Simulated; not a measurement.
# CdCrF6, PBE with spin-orbit coupling: a self-consistent calculation at fixed positions

Program: an electronic-structure code (development build), plane waves with its own PAW datasets. The cell is strained, with displaced atoms. It was generated, and needn't be a real material.

## Input

Lengths are in Å, energies in eV and positions fractional. Keys for the starting density, mixing and convergence are left out.

```yaml
crystal:
  lattice:
    - [2.567509, 4.465051, -0.030192]
    - [-2.691128, 4.536423, -0.006125]
    - [0.019239, -3.01963, 4.785705]
  atoms:
    - { symbol: Cd, position: [0.490187, 0.502931, 0.49441] }
    - { symbol: Cr, position: [0.978245, 0.998004, 0.983019], spin: 3, spin_axis: [-0.41307, -0.16905, 0.89487] }
    - { symbol: F, position: [0.178888, 0.679735, 0.7614] }
    - { symbol: F, position: [0.908972, 0.240386, 0.789039] }
    - { symbol: F, position: [0.605174, 0.929438, 0.739434] }
    - { symbol: F, position: [0.785777, 0.346242, 0.206666] }
    - { symbol: F, position: [0.067253, 0.787927, 0.237706] }
    - { symbol: F, position: [0.387549, 0.097954, 0.255152] }
kpoints:
  mp_grid: { grid: [4, 4, 4], shift: [0.5, 0.5, 0.0] }
magnetization:
  noncollinear: true
  spin_orbit: true
scf:
  occupations: { method: cold, width: 0.0304 }
hamiltonian:
  pseudopotentials: { kind: paw_fr }
  xc: pbe
basis:
  ecutwfc: 420
```

## Result

- Free energy: -16486.9851 eV per cell, -2060.8731 eV per atom (its zero depends on the PAW datasets)
- Energy extrapolated to zero smearing: -16486.9851 eV per cell
- Valence electrons: 76
- k-points at the start of the run: 64
- Spin: spinor wavefunctions
- Total spin moment of the cell: about (-1.7, -0.2, 1.0) μB

Electrons near each atom are the smooth valence density's integral over a sphere (radii in Å: Cd 1.40, Cr 1.40, F 0.96). The spheres may overlap, only waves up to 11 Å⁻¹ are summed, and the values aren't ionic charges. The spin moments are the program's own, under a smooth weight round each atom that overlaps its neighbours', so an atom can show some of a neighbour's spin and they needn't add up to the total.

| Atom | Electrons | Spin moment (x, y, z), μB |
|---|---|---|
| Cd 1 | 18.58 | 0.00, 0.00, 0.00 |
| Cr 2 | 14.79 | -1.53, -0.20, 0.86 |
| F 3 | 6.74 | -0.16, -0.02, 0.09 |
| F 4 | 6.69 | -0.10, -0.01, 0.06 |
| F 5 | 6.70 | -0.15, -0.02, 0.08 |
| F 6 | 6.71 | -0.13, -0.02, 0.07 |
| F 7 | 6.67 | -0.06, -0.01, 0.04 |
| F 8 | 6.68 | -0.05, -0.01, 0.03 |

Long-wave Fourier components of the smooth valence density, as its integral over the cell times exp(-iG·r), in electrons:

| h k l | d, Å | Re | Im |
|---|---|---|---|
| 0 0 1 | 4.773 | -1.71 | 0.56 |
| 0 1 0 | 4.380 | 1.38 | -0.19 |
| 1 1 -1 | 4.303 | -0.57 | -1.27 |
| 1 0 0 | 4.266 | 0.13 | 1.54 |
| 0 1 -1 | 3.860 | 28.7 | -3.99 |
| 1 0 -1 | 3.822 | 30.4 | 1.82 |
| 1 1 0 | 3.796 | 28.5 | 3.07 |
| 0 1 1 | 2.829 | 16.3 | -0.34 |
| 1 1 -2 | 2.813 | 19.4 | -2.59 |
| 1 0 1 | 2.782 | 21.5 | 5.29 |
| 1 2 -1 | 2.636 | 9.35 | 0.98 |
| 1 -1 0 | 2.628 | 3.91 | -0.83 |
| 2 1 -1 | 2.575 | 7.84 | 2.31 |
| 1 0 -2 | 2.427 | -9.20 | -1.61 |

This state isn't known to be the ground state.
